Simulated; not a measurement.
# O10La2EuRe2, PBE: a self-consistent calculation at fixed positions

Program: an electronic-structure code (development build), plane waves with its own PAW datasets. The cell is a crystal's, with a point defect. It was generated, and needn't be a real material.

## Input

Lengths are in Å, energies in eV and positions fractional. Keys for the starting density, mixing and convergence are left out.

```yaml
crystal:
  lattice:
    - [4.058097, 4.020207, -0.002574]
    - [4.071988, -4.03416, -0.03472]
    - [3.175304, -0.031655, -6.561328]
  atoms:
    - { symbol: O, position: [0.672579, 0.678806, 0.52625] }
    - { symbol: O, position: [0.314049, 0.3161, 0.482273] }
    - { symbol: O, position: [0.91428, 0.900532, 0.718038] }
    - { symbol: O, position: [0.080783, 0.103712, 0.276671] }
    - { symbol: La, position: [0.257448, 0.740724, 0.499043] }
    - { symbol: Eu, position: [0.763321, 0.257284, 0.506356] }
    - { symbol: O, position: [0.397911, 0.884777, 0.77907] }
    - { symbol: O, position: [0.120713, 0.617326, 0.205217] }
    - { symbol: O, position: [0.599751, 0.1224, 0.210482] }
    - { symbol: O, position: [0.885423, 0.409588, 0.778864] }
    - { symbol: La, position: [0.004924, 0.02069, 0.000466] }
    - { symbol: Re, position: [0.639174, 0.622409, 0.824061] }
    - { symbol: Re, position: [0.366068, 0.3456, 0.199436] }
    - { symbol: O, position: [0.649462, 0.63575, 0.097451] }
    - { symbol: O, position: [0.351764, 0.355934, 0.893303] }
kpoints:
  mp_grid: { grid: [4, 4, 3], shift: [0.0, 0.0, 0.5] }
magnetization:
  spin_polarized: false
scf:
  occupations: { method: fermi_dirac }
  lower_state_search: "off"
hamiltonian:
  pseudopotentials: { kind: paw }
  xc: pbe
basis:
  ecutwfc: 420
```

## Result

- Free energy: -48682.3928 eV per cell, -3245.4929 eV per atom (its zero depends on the PAW datasets)
- Energy extrapolated to zero smearing: -48681.9330 eV per cell
- Valence electrons: 129
- k-points at the start of the run: 26
- Spin: not polarised

Electrons near each atom are the smooth valence density's integral over a sphere (radii in Å: O 0.95, La 1.40, Eu 1.40, Re 1.40). The spheres may overlap, only waves up to 11 Å⁻¹ are summed, and the values aren't ionic charges.

| Atom | Electrons |
|---|---|
| O 1 | 5.65 |
| O 2 | 5.67 |
| O 3 | 5.68 |
| O 4 | 5.73 |
| La 5 | 8.12 |
| Eu 6 | 14.57 |
| O 7 | 5.59 |
| O 8 | 5.59 |
| O 9 | 5.71 |
| O 10 | 5.71 |
| La 11 | 8.12 |
| Re 12 | 14.08 |
| Re 13 | 14.20 |
| O 14 | 5.63 |
| O 15 | 5.60 |

Long-wave Fourier components of the smooth valence density, as its integral over the cell times exp(-iG·r), in electrons:

| h k l | d, Å | Re | Im |
|---|---|---|---|
| 0 0 1 | 6.546 | -4.03 | 0.57 |
| 1 0 0 | 5.411 | -9.66 | 5.69 |
| 0 1 0 | 5.409 | -12.3 | -8.25 |
| 0 1 1 | 5.076 | -19.8 | 4.23 |
| 1 0 1 | 5.038 | -20.6 | -4.53 |
| 1 1 1 | 4.030 | 14.3 | 0.46 |
| 1 -1 0 | 4.027 | 19.0 | -1.47 |
| 1 1 0 | 3.651 | 10.3 | -2.65 |
| 1 0 -1 | 3.637 | 13.5 | -5.18 |
| 0 1 -1 | 3.622 | 14.6 | 7.21 |
| 1 -1 -1 | 3.442 | 19.1 | -1.39 |
| 1 -1 1 | 3.418 | 19.4 | -2.53 |
| 0 1 2 | 3.331 | 0.48 | -6.09 |
| 1 0 2 | 3.309 | 3.18 | 5.68 |

This state isn't known to be the ground state.
